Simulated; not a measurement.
# Y2C2O16Cd4H8, a composed functional: a self-consistent calculation at fixed positions

Program: an electronic-structure code (development build), plane waves with its own PAW datasets. The cell is a stack of two films. It was generated, and needn't be a real material.

## Input

Lengths are in Å, energies in eV and positions fractional. Keys for the starting density, mixing and convergence are left out.

```yaml
crystal:
  lattice:
    - [5.638383, -0.016621, -0.014261]
    - [-2.150961, -5.390223, 0.049589]
    - [-0.028757, -0.093051, 11.3127]
  atoms:
    - { symbol: "Y", position: [0.994191, 0.991791, 0.021943] }
    - { symbol: "Y", position: [0.605251, 0.357767, 0.114503] }
    - { symbol: C, position: [0.200783, 0.761213, 0.219849] }
    - { symbol: C, position: [0.828655, 0.158973, 0.319153] }
    - { symbol: O, position: [0.317934, 0.023287, 0.149233] }
    - { symbol: O, position: [0.850515, 0.130904, 0.181529] }
    - { symbol: O, position: [0.949375, 0.641704, 0.157813] }
    - { symbol: O, position: [0.636986, 0.326995, 0.332003] }
    - { symbol: O, position: [0.6953, 0.890561, 0.387368] }
    - { symbol: O, position: [0.3884, 0.585571, 0.209343] }
    - { symbol: O, position: [0.076926, 0.236978, 0.385287] }
    - { symbol: O, position: [0.187231, 0.790165, 0.366633] }
    - { symbol: Cd, position: [0.699208, 0.783316, 0.641292] }
    - { symbol: Cd, position: [0.566858, 0.5616, 0.914223] }
    - { symbol: Cd, position: [0.08084, 0.534811, 0.445954] }
    - { symbol: Cd, position: [0.966022, 0.318724, 0.723676] }
    - { symbol: H, position: [0.619418, 0.540373, 0.449227] }
    - { symbol: H, position: [0.476126, 0.31604, 0.720567] }
    - { symbol: H, position: [0.186649, 0.750393, 0.629517] }
    - { symbol: H, position: [0.099945, 0.570826, 0.901678] }
    - { symbol: H, position: [0.348167, 0.086922, 0.634654] }
    - { symbol: H, position: [0.226587, 0.877856, 0.900551] }
    - { symbol: O, position: [0.00409, 0.139536, 0.544215] }
    - { symbol: O, position: [0.886153, 0.942485, 0.812126] }
    - { symbol: O, position: [0.499942, 0.635311, 0.468795] }
    - { symbol: O, position: [0.40377, 0.443186, 0.742357] }
    - { symbol: O, position: [0.010203, 0.643471, 0.617286] }
    - { symbol: O, position: [0.898784, 0.457065, 0.891177] }
    - { symbol: H, position: [0.565073, 0.197868, 0.468646] }
    - { symbol: H, position: [0.452283, 0.983802, 0.744712] }
    - { symbol: O, position: [0.515483, 0.039309, 0.671278] }
    - { symbol: O, position: [0.424909, 0.851639, 0.93588] }
kpoints:
  mp_grid: { grid: [4, 4, 2], shift: [0.0, 0.5, 0.0] }
magnetization:
  spin_polarized: false
scf:
  occupations: { method: fermi_dirac }
  lower_state_search: "off"
hamiltonian:
  pseudopotentials: { kind: paw }
  xc: { exchange: r2scan, correlation: pbesol }
total_charge: -1
basis:
  ecutwfc: 500
```

## Result

- Free energy: -50559.7786 eV per cell, -1579.9931 eV per atom (its zero depends on the PAW datasets)
- Energy extrapolated to zero smearing: -50559.6455 eV per cell
- Valence electrons: 215
- k-points at the start of the run: 16
- Spin: not polarised

Electrons near each atom are the smooth valence density's integral over a sphere (radii in Å: Y 1.40, C 1.06, O 0.95, Cd 1.40, H 0.66). The spheres may overlap, only waves up to 11 Å⁻¹ are summed, and the values aren't ionic charges.

| Atom | Electrons |
|---|---|
| Y 1 | 8.79 |
| Y 2 | 9.15 |
| C 3 | 3.76 |
| C 4 | 3.92 |
| O 5 | 5.79 |
| O 6 | 5.73 |
| O 7 | 5.82 |
| O 8 | 5.50 |
| O 9 | 5.51 |
| O 10 | 5.53 |
| O 11 | 5.70 |
| O 12 | 5.93 |
| Cd 13 | 18.82 |
| Cd 14 | 19.02 |
| Cd 15 | 20.26 |
| Cd 16 | 18.81 |
| H 17 | 0.89 |
| H 18 | 1.01 |
| H 19 | 1.07 |
| H 20 | 0.81 |
| H 21 | 0.68 |
| H 22 | 0.66 |
| O 23 | 5.48 |
| O 24 | 5.63 |
| O 25 | 5.74 |
| O 26 | 5.87 |
| O 27 | 5.94 |
| O 28 | 5.78 |
| H 29 | 0.41 |
| H 30 | 1.22 |
| O 31 | 6.01 |
| O 32 | 5.61 |

Long-wave Fourier components of the smooth valence density, as its integral over the cell times exp(-iG·r), in electrons:

| h k l | d, Å | Re | Im |
|---|---|---|---|
| 0 0 1 | 11.311 | -13.6 | 14.9 |
| 0 0 2 | 5.656 | -5.49 | 0.52 |
| 0 1 0 | 5.396 | -26.8 | 12.9 |
| 1 0 0 | 5.243 | 15.4 | 22.1 |
| 0 1 1 | 4.902 | 0.76 | -10.8 |
| 0 1 -1 | 4.839 | 7.24 | 0.87 |
| 1 0 1 | 4.759 | -41.8 | 3.98 |
| 1 0 -1 | 4.754 | -3.41 | 4.96 |
| 1 -1 0 | 4.729 | 1.35 | 25.0 |
| 1 -1 -1 | 4.384 | 36.7 | -43.4 |
| 1 -1 1 | 4.343 | -0.18 | -7.76 |
| 0 1 2 | 3.937 | -8.56 | -2.71 |
| 0 1 -2 | 3.873 | -5.46 | 41.2 |
| 1 0 2 | 3.848 | 8.13 | -10.1 |

This state isn't known to be the ground state.
